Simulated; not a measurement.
# Zn2Eu4O8, PBE: a self-consistent calculation at fixed positions

Program: an electronic-structure code (development build), plane waves with its own PAW datasets. The cell is a known structure type with other elements put in, at an estimated volume. It was generated, and needn't be a real material.

## Input

Lengths are in Å, energies in eV and positions fractional. Keys for the starting density, mixing and convergence are left out.

```yaml
crystal:
  lattice:
    - [0.0, 4.860803, 4.860803]
    - [4.860803, 0.0, 4.860803]
    - [4.860803, 4.860803, 0.0]
  atoms:
    - { symbol: Zn, position: [0.0, 0.0, 0.0] }
    - { symbol: Zn, position: [0.25, 0.25, 0.25] }
    - { symbol: Eu, position: [0.625, 0.625, 0.625] }
    - { symbol: Eu, position: [0.125, 0.625, 0.625] }
    - { symbol: Eu, position: [0.625, 0.625, 0.125] }
    - { symbol: Eu, position: [0.625, 0.125, 0.625] }
    - { symbol: O, position: [0.375, 0.375, 0.375] }
    - { symbol: O, position: [0.375, 0.875, 0.875] }
    - { symbol: O, position: [0.375, 0.375, 0.875] }
    - { symbol: O, position: [0.875, 0.375, 0.875] }
    - { symbol: O, position: [0.875, 0.375, 0.375] }
    - { symbol: O, position: [0.875, 0.875, 0.875] }
    - { symbol: O, position: [0.375, 0.875, 0.375] }
    - { symbol: O, position: [0.875, 0.875, 0.375] }
kpoints:
  mp_grid: { grid: [3, 3, 3], shift: [0.0, 0.0, 0.0] }
magnetization:
  spin_polarized: false
scf:
  occupations: { method: fermi_dirac }
  lower_state_search: "off"
hamiltonian:
  pseudopotentials: { kind: paw }
  xc: pbe
basis:
  ecutwfc: 420
```

## Result

- Free energy: -46231.5469 eV per cell, -3302.2533 eV per atom (its zero depends on the PAW datasets)
- Energy extrapolated to zero smearing: -46230.0494 eV per cell
- Valence electrons: 140
- k-points at the start of the run: 4
- Spin: not polarised

Electrons near each atom are the smooth valence density's integral over a sphere (radii in Å: Zn 1.40, Eu 1.40, O 0.95). The spheres may overlap, only waves up to 11 Å⁻¹ are summed, and the values aren't ionic charges.

| Atom | Electrons |
|---|---|
| Zn 1 | 11.12 |
| Zn 2 | 11.12 |
| Eu 3 | 14.74 |
| Eu 4 | 14.74 |
| Eu 5 | 14.74 |
| Eu 6 | 14.74 |
| O 7 | 5.59 |
| O 8 | 5.59 |
| O 9 | 5.59 |
| O 10 | 5.59 |
| O 11 | 5.59 |
| O 12 | 5.59 |
| O 13 | 5.59 |
| O 14 | 5.59 |

Long-wave Fourier components of the smooth valence density, as its integral over the cell times exp(-iG·r), in electrons:

| h k l | d, Å | Re | Im |
|---|---|---|---|
| 0 0 1 | 5.613 | -9.10 | 9.10 |
| 0 1 0 | 5.613 | -9.10 | 9.10 |
| 1 0 0 | 5.613 | -9.10 | 9.10 |
| 1 1 1 | 5.613 | -9.10 | -9.10 |
| 0 1 -1 | 3.437 | 17.8 | 0.00 |
| 1 0 -1 | 3.437 | 17.8 | 0.00 |
| 1 1 2 | 3.437 | 17.8 | 0.00 |
| 1 2 1 | 3.437 | 17.8 | 0.00 |
| 1 -1 0 | 3.437 | 17.8 | 0.00 |
| 2 1 1 | 3.437 | 17.8 | 0.00 |
| 0 1 2 | 2.931 | 21.6 | 21.6 |
| 0 2 1 | 2.931 | 21.6 | 21.6 |
| 1 0 2 | 2.931 | 21.6 | 21.6 |
| 1 1 -1 | 2.931 | 21.6 | -21.6 |

This state isn't known to be the ground state.
